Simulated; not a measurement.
# K2HgO2, PBE0: a self-consistent calculation at fixed positions

Program: an electronic-structure code (development build), plane waves with its own PAW datasets. The cell matches entry 1537420 of the Crystallography Open Database, at 0.985 times its volume per atom.

## Input

Lengths are in Å, energies in eV and positions fractional. Keys for the starting density, mixing and convergence are left out.

```yaml
crystal:
  lattice:
    - [0.0, 3.908267, 0.0]
    - [3.908267, 0.0, 0.0]
    - [1.954134, 1.954134, -6.905136]
  atoms:
    - { symbol: K, position: [0.331, 0.331, 0.338] }
    - { symbol: K, position: [0.669, 0.669, 0.662] }
    - { symbol: Hg, position: [0.0, 0.0, 0.0] }
    - { symbol: O, position: [0.141, 0.141, 0.718] }
    - { symbol: O, position: [0.859, 0.859, 0.282] }
kpoints:
  mp_grid: { grid: [3, 3, 2], shift: [0, 0, 0] }
magnetization:
  spin_polarized: false
scf:
  occupations: { method: fermi_dirac }
hamiltonian:
  pseudopotentials: { kind: paw }
  xc: pbe0
basis:
  ecutwfc: 420
```

## Result

The hybrid ran on the mesh above. Its free energy and density were then corrected to a 5×5×3 mesh, by adding the change that a PBE run showed between the two meshes.

- Free energy: -18026.3069 eV per cell, -3605.2614 eV per atom (its zero depends on the PAW datasets)
- Valence electrons: 50
- k-points at the start of the run: 8
- Spin: not polarised

Electrons near each atom are the smooth valence density's integral over a sphere (radii in Å: K 1.40, Hg 1.40, O 0.95). The spheres may overlap, only waves up to 11 Å⁻¹ are summed, and the values aren't ionic charges.

| Atom | Electrons |
|---|---|
| K 1 | 7.88 |
| K 2 | 7.88 |
| Hg 3 | 18.95 |
| O 4 | 5.65 |
| O 5 | 5.65 |

Long-wave Fourier components of the smooth valence density, as its integral over the cell times exp(-iG·r), in electrons:

| h k l | d, Å | Re | Im |
|---|---|---|---|
| 0 0 1 | 6.905 | 7.40 | 0.00 |
| 0 1 0 | 3.761 | 15.2 | 0.00 |
| 0 1 1 | 3.761 | 15.2 | 0.00 |
| 1 0 0 | 3.761 | 15.2 | 0.00 |
| 1 0 1 | 3.761 | 15.2 | 0.00 |
| 0 0 2 | 3.453 | -0.68 | 0.00 |
| 0 1 2 | 2.979 | 14.4 | 0.00 |
| 0 1 -1 | 2.979 | 14.4 | 0.00 |
| 1 0 2 | 2.979 | 14.4 | 0.00 |
| 1 0 -1 | 2.979 | 14.4 | 0.00 |
| 1 1 1 | 2.764 | 29.4 | 0.00 |
| 1 -1 0 | 2.764 | 29.4 | 0.00 |
| 1 1 0 | 2.566 | 4.58 | 0.00 |
| 1 1 2 | 2.566 | 4.58 | 0.00 |

This state isn't known to be the ground state.
